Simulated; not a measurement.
# Ba3As4Li4, r2SCAN: a self-consistent calculation at fixed positions

Program: an electronic-structure code (development build), plane waves with its own PAW datasets. The cell is strained, with displaced atoms. It was generated, and needn't be a real material.

## Input

Lengths are in Å, energies in eV and positions fractional. Keys for the starting density, mixing and convergence are left out.

```yaml
crystal:
  lattice:
    - [0.002145, 7.22291, 0.187743]
    - [4.734693, 0.001406, -0.010088]
    - [2.385195, 3.407456, -7.74947]
  atoms:
    - { symbol: Ba, position: [0.967721, 0.004273, 0.004185] }
    - { symbol: Ba, position: [0.637812, 0.115872, 0.719161] }
    - { symbol: Ba, position: [0.37186, 0.855113, 0.278453] }
    - { symbol: As, position: [0.701004, 0.514746, 0.992275] }
    - { symbol: As, position: [0.336995, 0.511428, 0.011065] }
    - { symbol: As, position: [0.181954, 0.208105, 0.575966] }
    - { symbol: As, position: [0.778362, 0.797548, 0.435491] }
    - { symbol: Li, position: [0.639979, 0.311252, 0.354775] }
    - { symbol: Li, position: [9.4e-05, 0.30381, 0.339917] }
    - { symbol: Li, position: [0.384903, 0.674646, 0.630346] }
    - { symbol: Li, position: [0.957514, 0.703149, 0.663076] }
kpoints:
  mp_grid: { grid: [3, 4, 3], shift: [0.5, 0.5, 0.5] }
magnetization:
  spin_polarized: false
scf:
  occupations: { method: fermi_dirac, width: 0.061 }
  lower_state_search: "off"
hamiltonian:
  pseudopotentials: { kind: paw }
  xc: r2scan
basis:
  ecutwfc: 500
```

## Result

- Free energy: -38183.6068 eV per cell, -3471.2370 eV per atom (its zero depends on the PAW datasets)
- Energy extrapolated to zero smearing: -38183.6059 eV per cell
- Valence electrons: 102
- k-points at the start of the run: 18
- Spin: not polarised

Electrons near each atom are the smooth valence density's integral over a sphere (radii in Å: Ba 1.40, As 1.40, Li 1.40). The spheres may overlap, only waves up to 11 Å⁻¹ are summed, and the values aren't ionic charges.

| Atom | Electrons |
|---|---|
| Ba 1 | 7.39 |
| Ba 2 | 7.41 |
| Ba 3 | 7.38 |
| As 4 | 14.15 |
| As 5 | 14.03 |
| As 6 | 14.07 |
| As 7 | 14.16 |
| Li 8 | 2.65 |
| Li 9 | 2.64 |
| Li 10 | 2.60 |
| Li 11 | 2.72 |

Long-wave Fourier components of the smooth valence density, as its integral over the cell times exp(-iG·r), in electrons:

| h k l | d, Å | Re | Im |
|---|---|---|---|
| 0 0 1 | 7.830 | 1.40 | 0.29 |
| 1 0 0 | 6.687 | -4.45 | 5.17 |
| 1 0 1 | 6.427 | -8.77 | 2.99 |
| 0 1 1 | 4.537 | -12.7 | 2.39 |
| 0 1 0 | 4.527 | -7.14 | 2.46 |
| 1 0 -1 | 4.338 | -12.5 | -1.03 |
| 1 0 2 | 4.128 | -14.7 | 1.50 |
| 1 1 1 | 3.960 | 25.3 | -0.82 |
| 1 -1 0 | 3.957 | 26.2 | 5.49 |
| 0 0 2 | 3.915 | 31.4 | -1.99 |
| 2 0 1 | 3.608 | 15.7 | 9.10 |
| 1 -1 -1 | 3.578 | -4.68 | -4.07 |
| 1 1 0 | 3.570 | -2.66 | -3.35 |
| 0 1 2 | 3.514 | -30.2 | 2.60 |

This state isn't known to be the ground state.
